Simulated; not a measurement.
# O2LiAl, BLYP: a self-consistent calculation at fixed positions

Program: an electronic-structure code (development build), plane waves with its own PAW datasets. The cell is a known structure type with other elements put in, then strained and with its atoms displaced. It was generated, and needn't be a real material.

## Input

Lengths are in Å, energies in eV and positions fractional. Keys for the starting density, mixing and convergence are left out.

```yaml
crystal:
  lattice:
    - [2.910069, -0.013499, 0.020995]
    - [-1.466725, 2.659182, 0.003419]
    - [0.042607, -1.741638, 4.935249]
  atoms:
    - { symbol: O, position: [0.275936, 0.496054, 0.729588] }
    - { symbol: O, position: [0.782945, 0.532929, 0.264258] }
    - { symbol: Li, position: [0.971318, 0.01102, 0.021552] }
    - { symbol: Al, position: [0.467711, 0.971994, 0.506987] }
kpoints:
  mp_grid: { grid: [7, 7, 4], shift: [0.0, 0.0, 0.0] }
magnetization:
  spin_polarized: false
scf:
  occupations: { method: fermi_dirac }
  lower_state_search: "off"
hamiltonian:
  pseudopotentials: { kind: paw }
  xc: blyp
basis:
  ecutwfc: 420
```

## Result

- Free energy: -1890.0555 eV per cell, -472.5139 eV per atom (its zero depends on the PAW datasets)
- Energy extrapolated to zero smearing: -1890.0555 eV per cell
- Valence electrons: 18
- k-points at the start of the run: 99
- Spin: not polarised

Electrons near each atom are the smooth valence density's integral over a sphere (radii in Å: O 0.95, Li 1.40, Al 1.40). The spheres may overlap, only waves up to 11 Å⁻¹ are summed, and the values aren't ionic charges.

| Atom | Electrons |
|---|---|
| O 1 | 5.73 |
| O 2 | 5.73 |
| Li 3 | 3.20 |
| Al 4 | 2.71 |

Long-wave Fourier components of the smooth valence density, as the integral over the cell of the density times exp(-iG·r), in electrons:

| h k l | d, Å | Re | Im |
|---|---|---|---|
| 0 0 1 | 4.944 | -0.32 | -0.29 |
| 0 1 -1 | 2.606 | 1.49 | 0.08 |
| 1 -1 0 | 2.521 | 2.27 | 0.35 |
| 1 0 0 | 2.512 | 1.73 | 0.24 |
| 0 1 0 | 2.506 | -6.06 | 0.65 |
| 0 0 2 | 2.472 | -5.86 | -0.77 |
| 1 -1 1 | 2.426 | -5.93 | 0.78 |
| 1 0 -1 | 2.391 | -5.74 | 2.12 |
| 0 1 -2 | 2.146 | 8.12 | -0.55 |
| 1 0 1 | 2.114 | 7.92 | -1.00 |
| 1 -1 -1 | 2.100 | 7.70 | -0.14 |
| 0 1 1 | 1.988 | 2.93 | -0.42 |
| 1 -1 2 | 1.946 | 2.32 | -0.08 |
| 1 0 -2 | 1.913 | 2.52 | 0.38 |

This state isn't known to be the ground state.
